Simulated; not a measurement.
# Te2Au2Rb2Ru, a composed functional: a self-consistent calculation at fixed positions

Program: an electronic-structure code (development build), plane waves with its own PAW datasets. The cell is a crystal's, with a point defect. It was generated, and needn't be a real material.

## Input

Lengths are in Å, energies in eV and positions fractional. Keys for the starting density, mixing and convergence are left out.

```yaml
crystal:
  lattice:
    - [6.077017, 0.01411, 0.003441]
    - [0.01207, 5.218387, -0.000754]
    - [0.004177, -0.00107, 7.391716]
  atoms:
    - { symbol: Te, position: [0.237196, 0.021241, 0.29476] }
    - { symbol: Te, position: [0.735069, 0.020279, 0.718234] }
    - { symbol: Au, position: [0.007507, 0.960354, 0.002151] }
    - { symbol: Au, position: [0.506659, 0.003286, 0.990543] }
    - { symbol: Rb, position: [0.244844, 0.506176, 0.711188] }
    - { symbol: Rb, position: [0.762341, 0.502439, 0.28901] }
    - { symbol: Ru, position: [0.213023, 0.492919, 0.184151] }
kpoints:
  mp_grid: { grid: [3, 4, 3], shift: [0.0, 0.5, 0.0] }
magnetization:
  spin_polarized: false
scf:
  occupations: { method: gaussian, width: 0.0262 }
  lower_state_search: "off"
hamiltonian:
  pseudopotentials: { kind: paw }
  xc:
    exchange: { pbe: { weight: 1.0, kappa: 0.787, mu: 0.2596 } }
    correlation: lyp
basis:
  ecutwfc: 420
```

## Result

- Free energy: -52897.6880 eV per cell, -7556.8126 eV per atom (its zero depends on the PAW datasets)
- Energy extrapolated to zero smearing: -52897.6879 eV per cell
- Valence electrons: 104
- k-points at the start of the run: 18
- Spin: not polarised

Electrons near each atom are the smooth valence density's integral over a sphere (radii in Å: Te 1.40, Au 1.40, Rb 1.40, Ru 1.40). The spheres may overlap, only waves up to 11 Å⁻¹ are summed, and the values aren't ionic charges.

| Atom | Electrons |
|---|---|
| Te 1 | 14.23 |
| Te 2 | 14.25 |
| Au 3 | 17.87 |
| Au 4 | 17.91 |
| Rb 5 | 7.45 |
| Rb 6 | 7.50 |
| Ru 7 | 14.94 |

Long-wave Fourier components of the smooth valence density, as its integral over the cell times exp(-iG·r), in electrons:

| h k l | d, Å | Re | Im |
|---|---|---|---|
| 0 0 1 | 7.392 | 30.2 | -12.3 |
| 1 0 0 | 6.077 | 3.82 | -13.7 |
| 0 1 0 | 5.218 | 30.7 | -0.02 |
| 1 0 1 | 4.697 | -22.8 | -10.4 |
| 1 0 -1 | 4.692 | 24.8 | 2.12 |
| 0 1 -1 | 4.264 | 21.9 | -8.58 |
| 0 1 1 | 4.263 | 20.6 | 16.1 |
| 1 1 0 | 3.968 | -4.23 | 15.3 |
| 1 -1 0 | 3.950 | -3.65 | 7.86 |
| 0 0 2 | 3.696 | -9.14 | -5.46 |
| 1 1 1 | 3.497 | -21.6 | 11.7 |
| 1 1 -1 | 3.495 | 19.1 | 5.38 |
| 1 -1 1 | 3.485 | -21.1 | -2.03 |
| 1 -1 -1 | 3.482 | 18.3 | 5.12 |

This state isn't known to be the ground state.
